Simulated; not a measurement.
# Rh4S8, PBE: a self-consistent calculation at fixed positions

Program: an electronic-structure code (development build), plane waves with its own PAW datasets. The cell is strained, with displaced atoms. It was generated, and needn't be a real material.

## Input

Lengths are in Å, energies in eV and positions fractional. Keys for the starting density, mixing and convergence are left out.

```yaml
crystal:
  lattice:
    - [5.486786, -0.005496, 0.000166]
    - [-0.005496, 5.49342, -0.01127]
    - [0.000166, -0.01127, 5.519522]
  atoms:
    - { symbol: Rh, position: [0.020346, 0.017197, 0.012533] }
    - { symbol: Rh, position: [0.476031, 0.988455, 0.490529] }
    - { symbol: Rh, position: [0.49368, 0.512283, 0.972693] }
    - { symbol: Rh, position: [0.00629, 0.48828, 0.513985] }
    - { symbol: S, position: [0.360805, 0.41835, 0.412088] }
    - { symbol: S, position: [0.120545, 0.604769, 0.879005] }
    - { symbol: S, position: [0.886404, 0.111891, 0.61179] }
    - { symbol: S, position: [0.623654, 0.871672, 0.109939] }
    - { symbol: S, position: [0.616157, 0.625674, 0.630178] }
    - { symbol: S, position: [0.859227, 0.36198, 0.105399] }
    - { symbol: S, position: [0.109017, 0.883223, 0.396463] }
    - { symbol: S, position: [0.365936, 0.108842, 0.881821] }
kpoints:
  mp_grid: { grid: [4, 4, 3], shift: [0.0, 0.0, 0.0] }
magnetization:
  spin_polarized: false
scf:
  occupations: { method: fermi_dirac }
  lower_state_search: "off"
hamiltonian:
  pseudopotentials: { kind: paw }
  xc: pbe
basis:
  ecutwfc: 420
```

## Result

- Free energy: -32829.1424 eV per cell, -2735.7619 eV per atom (its zero depends on the PAW datasets)
- Energy extrapolated to zero smearing: -32829.0151 eV per cell
- Valence electrons: 116
- k-points at the start of the run: 26
- Spin: not polarised

Electrons near each atom are the smooth valence density's integral over a sphere (radii in Å: Rh 1.40, S 1.32). The spheres may overlap, only waves up to 11 Å⁻¹ are summed, and the values aren't ionic charges.

| Atom | Electrons |
|---|---|
| Rh 1 | 17.06 |
| Rh 2 | 16.83 |
| Rh 3 | 17.10 |
| Rh 4 | 17.13 |
| S 5 | 5.83 |
| S 6 | 5.79 |
| S 7 | 5.72 |
| S 8 | 5.66 |
| S 9 | 5.94 |
| S 10 | 5.72 |
| S 11 | 5.89 |
| S 12 | 5.82 |

Long-wave Fourier components of the smooth valence density, as its integral over the cell times exp(-iG·r), in electrons:

| h k l | d, Å | Re | Im |
|---|---|---|---|
| 0 0 1 | 5.519 | -0.48 | 3.40 |
| 0 1 0 | 5.493 | -0.23 | 0.35 |
| 1 0 0 | 5.487 | 0.60 | -5.39 |
| 0 1 -1 | 3.902 | 0.34 | 4.32 |
| 1 0 1 | 3.891 | 0.11 | -0.15 |
| 1 0 -1 | 3.891 | -1.22 | 2.96 |
| 1 -1 0 | 3.886 | 0.75 | 3.48 |
| 0 1 1 | 3.886 | 0.33 | -6.32 |
| 1 1 0 | 3.878 | 0.88 | -7.21 |
| 1 -1 1 | 3.182 | 35.2 | 1.16 |
| 1 1 -1 | 3.178 | 35.0 | -1.30 |
| 1 -1 -1 | 3.173 | 35.2 | -1.03 |
| 1 1 1 | 3.169 | 34.8 | -1.31 |
| 0 0 2 | 2.760 | 41.7 | 1.04 |

This state isn't known to be the ground state.
